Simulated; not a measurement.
# O6Sc2Pt2, r2SCAN: a self-consistent calculation at fixed positions

Program: an electronic-structure code (development build), plane waves with its own PAW datasets. The cell is a known structure type with other elements put in, at an estimated volume, with no exact symmetry. It was generated, and needn't be a real material.

## Input

Lengths are in Å, energies in eV and positions fractional. Keys for the starting density, mixing and convergence are left out.

```yaml
crystal:
  lattice:
    - [3.12928374, -0.03234933, -0.02418387]
    - [1.61597545, -4.92631919, -0.00245687]
    - [0.05688189, 0.01428202, -7.27311443]
  atoms:
    - { symbol: O, position: [0.930927, 0.196751, 0.729303] }
    - { symbol: O, position: [0.08973, 0.866311, 0.23682] }
    - { symbol: Sc, position: [0.216131, 0.489956, 0.7471] }
    - { symbol: Sc, position: [0.741948, 0.491251, 0.254952] }
    - { symbol: O, position: [0.634603, 0.741876, 0.951854] }
    - { symbol: O, position: [0.336349, 0.251519, 0.458482] }
    - { symbol: O, position: [0.350374, 0.244076, 0.05414] }
    - { symbol: O, position: [0.679863, 0.753047, 0.54209] }
    - { symbol: Pt, position: [0.974253, 0.984018, 0.00016] }
    - { symbol: Pt, position: [0.971645, 0.011229, 0.503535] }
kpoints:
  mp_grid: { grid: [6, 4, 3], shift: [0.5, 0.0, 0.5] }
magnetization:
  spin_polarized: false
scf:
  occupations: { method: fermi_dirac }
  lower_state_search: "off"
hamiltonian:
  pseudopotentials: { kind: paw }
  xc: r2scan
basis:
  ecutwfc: 500
```

## Result

- Free energy: -32765.8141 eV per cell, -3276.5814 eV per atom (its zero depends on the PAW datasets)
- Energy extrapolated to zero smearing: -32765.7127 eV per cell
- Valence electrons: 94
- k-points at the start of the run: 36
- Spin: not polarised

Electrons near each atom are the smooth valence density's integral over a sphere (radii in Å: O 0.95, Sc 1.40, Pt 1.40). The spheres may overlap, only waves up to 11 Å⁻¹ are summed, and the values aren't ionic charges.

| Atom | Electrons |
|---|---|
| O 1 | 5.83 |
| O 2 | 5.83 |
| Sc 3 | 9.61 |
| Sc 4 | 9.33 |
| O 5 | 5.76 |
| O 6 | 5.78 |
| O 7 | 5.71 |
| O 8 | 5.77 |
| Pt 9 | 17.73 |
| Pt 10 | 17.89 |

Long-wave Fourier components of the smooth valence density, as its integral over the cell times exp(-iG·r), in electrons:

| h k l | d, Å | Re | Im |
|---|---|---|---|
| 0 0 1 | 7.272 | -0.95 | 0.14 |
| 0 1 0 | 4.909 | 17.4 | -1.66 |
| 0 1 -1 | 4.077 | -2.56 | 4.88 |
| 0 1 1 | 4.061 | 3.13 | 1.69 |
| 0 0 2 | 3.636 | 17.2 | -2.78 |
| 1 1 0 | 2.999 | 12.5 | 1.60 |
| 1 0 0 | 2.963 | 20.0 | 3.12 |
| 0 1 -2 | 2.928 | 30.1 | 3.75 |
| 0 1 2 | 2.916 | 27.2 | 0.25 |
| 1 1 1 | 2.786 | -3.80 | -1.94 |
| 1 0 1 | 2.760 | 1.99 | 1.06 |
| 1 1 -1 | 2.759 | 5.19 | 3.93 |
| 1 0 -1 | 2.729 | -4.66 | -3.13 |
| 0 2 0 | 2.455 | 8.63 | 2.76 |

This state isn't known to be the ground state.
